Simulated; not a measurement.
# SeTa, PBE: a self-consistent calculation at fixed positions

Program: an electronic-structure code (development build), plane waves with its own PAW datasets. The system is an isolated atom, molecule or cluster in a periodic box.

## Input

Lengths are in Å, energies in eV and positions fractional. Keys for the starting density, mixing and convergence are left out.

```yaml
crystal:
  lattice:
    - [7.760858, 0.0, 0.0]
    - [0.0, 8.244469, 0.0]
    - [0.0, 0.0, 8.575986]
  atoms:
    - { symbol: Se, position: [0.567252, 0.242754, 0.934072] }
    - { symbol: Ta, position: [0.698819, 0.393679, 0.666463] }
kpoints:
  mp_grid: { grid: [1, 1, 1], shift: [0.0, 0.0, 0.0] }
magnetization:
  spin_polarized: false
scf:
  occupations: { method: fermi_dirac }
  lower_state_search: "off"
hamiltonian:
  pseudopotentials: { kind: paw }
  xc: pbe
basis:
  ecutwfc: 420
```

## Result

- Free energy: -15393.8581 eV per cell, -7696.9291 eV per atom (its zero depends on the PAW datasets)
- Energy extrapolated to zero smearing: -15393.7350 eV per cell
- Valence electrons: 29
- k-points at the start of the run: 1
- Spin: not polarised

Electrons near each atom are the smooth valence density's integral over a sphere (radii in Å: Se 1.40, Ta 1.40). The spheres may overlap, only waves up to 11 Å⁻¹ are summed, and the values aren't ionic charges.

| Atom | Electrons |
|---|---|
| Se 1 | 14.67 |
| Ta 2 | 10.58 |

Long-wave Fourier components of the smooth valence density, as its integral over the cell times exp(-iG·r), in electrons:

| h k l | d, Å | Re | Im |
|---|---|---|---|
| 0 0 1 | 8.576 | 8.32 | 16.2 |
| 0 1 0 | 8.245 | -8.23 | -22.3 |
| 1 0 0 | 7.761 | -17.4 | 16.8 |
| 0 1 1 | 5.944 | 15.9 | -16.7 |
| 0 1 -1 | 5.944 | -6.93 | -3.10 |
| 1 0 1 | 5.754 | -21.0 | -7.48 |
| 1 0 -1 | 5.754 | 0.60 | 8.76 |
| 1 1 0 | 5.651 | 13.8 | 7.73 |
| 1 -1 0 | 5.651 | -9.82 | -22.1 |
| 1 1 1 | 4.719 | 0.02 | 22.6 |
| 1 1 -1 | 4.719 | 1.38 | 5.04 |
| 1 -1 1 | 4.719 | 8.48 | -11.9 |
| 1 -1 -1 | 4.719 | -16.5 | -1.49 |
| 0 0 2 | 4.288 | 4.17 | 2.06 |

This state isn't known to be the ground state.
